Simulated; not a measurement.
# NO3, a composed functional: a self-consistent calculation at fixed positions

Program: an electronic-structure code (development build), plane waves with its own PAW datasets. The system is an isolated atom, molecule or cluster in a periodic box.

## Input

Lengths are in Å, energies in eV and positions fractional. Keys for the starting density, mixing and convergence are left out.

```yaml
crystal:
  lattice:
    - [12.098313, 0.0, 0.0]
    - [0.0, 13.160445, 0.0]
    - [0.0, 0.0, 13.24647]
  atoms:
    - { symbol: "N", position: [0.508874573, 0.499738578, 0.49914715] }
    - { symbol: O, position: [0.467623427, 0.524403665, 0.572908518] }
    - { symbol: O, position: [0.532376573, 0.429883218, 0.462554132] }
    - { symbol: O, position: [0.49748748, 0.570116782, 0.427091482] }
kpoints:
  mp_grid: { grid: [1, 1, 1], shift: [0.0, 0.0, 0.0] }
magnetization:
  spin_polarized: true
scf:
  occupations: { method: gaussian, width: 0.0122 }
hamiltonian:
  pseudopotentials: { kind: paw }
  xc: { exchange: { b88: 0.83, slater: 0.17 }, correlation: lda }
basis:
  ecutwfc: 420
```

## Result

- Free energy: -2097.7939 eV per cell, -524.4485 eV per atom (its zero depends on the PAW datasets)
- Energy extrapolated to zero smearing: -2097.7939 eV per cell
- Valence electrons: 23
- k-points at the start of the run: 1
- Spin: collinear
- Total spin moment of the cell: about 1.0 μB

Electrons near each atom are the smooth valence density's integral over a sphere (radii in Å: N 1.02, O 0.95). The spheres may overlap, only waves up to 11 Å⁻¹ are summed, and the values aren't ionic charges. The spin moments are the program's own, from other spheres that don't overlap.

| Atom | Electrons | Spin moment, μB |
|---|---|---|
| N 1 | 7.73 | -0.01 |
| O 2 | 6.17 | 0.08 |
| O 3 | 6.37 | 0.08 |
| O 4 | 5.68 | 0.44 |

Long-wave Fourier components of the smooth valence density, as its integral over the cell times exp(-iG·r), in electrons:

| h k l | d, Å | Re | Im |
|---|---|---|---|
| 0 0 1 | 13.246 | -21.1 | -1.42 |
| 0 1 0 | 13.160 | -21.3 | 0.94 |
| 1 0 0 | 12.098 | -22.2 | 0.15 |
| 0 1 1 | 9.336 | 19.7 | 0.41 |
| 0 1 -1 | 9.336 | 19.4 | -1.67 |
| 1 0 1 | 8.933 | 21.2 | 1.16 |
| 1 0 -1 | 8.933 | 19.6 | -1.65 |
| 1 1 0 | 8.907 | 21.3 | -0.99 |
| 1 -1 0 | 8.907 | 19.8 | 0.90 |
| 1 1 1 | 7.391 | -20.5 | -0.30 |
| 1 1 -1 | 7.391 | -18.7 | 1.88 |
| 1 -1 1 | 7.391 | -18.8 | -1.48 |
| 1 -1 -1 | 7.391 | -17.6 | 0.48 |
| 0 0 2 | 6.623 | 16.1 | 2.62 |

This state isn't known to be the ground state.
